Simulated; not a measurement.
# ClB6, RPBE: a self-consistent calculation at fixed positions

Program: an electronic-structure code (development build), plane waves with its own PAW datasets. The cell is a known structure type with other elements put in, at an estimated volume. It was generated, and needn't be a real material.

## Input

Lengths are in Å, energies in eV and positions fractional. Keys for the starting density, mixing and convergence are left out.

```yaml
crystal:
  lattice:
    - [4.164195, 0.0, 0.0]
    - [0.0, 4.164195, 0.0]
    - [0.0, 0.0, 4.164195]
  atoms:
    - { symbol: Cl, position: [0.0, 0.0, 0.0] }
    - { symbol: B, position: [0.5, 0.5, 0.2] }
    - { symbol: B, position: [0.5, 0.5, 0.8] }
    - { symbol: B, position: [0.2, 0.5, 0.5] }
    - { symbol: B, position: [0.8, 0.5, 0.5] }
    - { symbol: B, position: [0.5, 0.2, 0.5] }
    - { symbol: B, position: [0.5, 0.8, 0.5] }
kpoints:
  mp_grid: { grid: [4, 4, 4], shift: [0.0, 0.0, 0.0] }
magnetization:
  spin_polarized: false
scf:
  occupations: { method: methfessel_paxton, width: 0.0635 }
  lower_state_search: "off"
hamiltonian:
  pseudopotentials: { kind: paw }
  xc: rpbe
basis:
  ecutwfc: 420
```

## Result

- Free energy: -2020.9614 eV per cell, -288.7088 eV per atom (its zero depends on the PAW datasets)
- Energy extrapolated to zero smearing: -2020.9616 eV per cell
- Valence electrons: 25
- k-points at the start of the run: 10
- Spin: not polarised

Electrons near each atom are the smooth valence density's integral over a sphere (radii in Å: Cl 1.28, B 1.15). The spheres may overlap, only waves up to 11 Å⁻¹ are summed, and the values aren't ionic charges.

| Atom | Electrons |
|---|---|
| Cl 1 | 5.97 |
| B 2 | 3.42 |
| B 3 | 3.42 |
| B 4 | 3.42 |
| B 5 | 3.42 |
| B 6 | 3.42 |
| B 7 | 3.42 |

Long-wave Fourier components of the smooth valence density, as its integral over the cell times exp(-iG·r), in electrons:

| h k l | d, Å | Re | Im |
|---|---|---|---|
| 0 0 1 | 4.164 | -1.91 | 0.00 |
| 0 1 0 | 4.164 | -1.91 | 0.00 |
| 1 0 0 | 4.164 | -1.91 | 0.00 |
| 0 1 1 | 2.945 | 4.39 | 0.00 |
| 0 1 -1 | 2.945 | 4.39 | 0.00 |
| 1 0 1 | 2.945 | 4.39 | 0.00 |
| 1 0 -1 | 2.945 | 4.39 | 0.00 |
| 1 1 0 | 2.945 | 4.39 | 0.00 |
| 1 -1 0 | 2.945 | 4.39 | 0.00 |
| 1 1 1 | 2.404 | 4.04 | 0.00 |
| 1 1 -1 | 2.404 | 4.04 | 0.00 |
| 1 -1 1 | 2.404 | 4.04 | 0.00 |
| 1 -1 -1 | 2.404 | 4.04 | 0.00 |
| 0 0 2 | 2.082 | 3.31 | 0.00 |

This state isn't known to be the ground state.
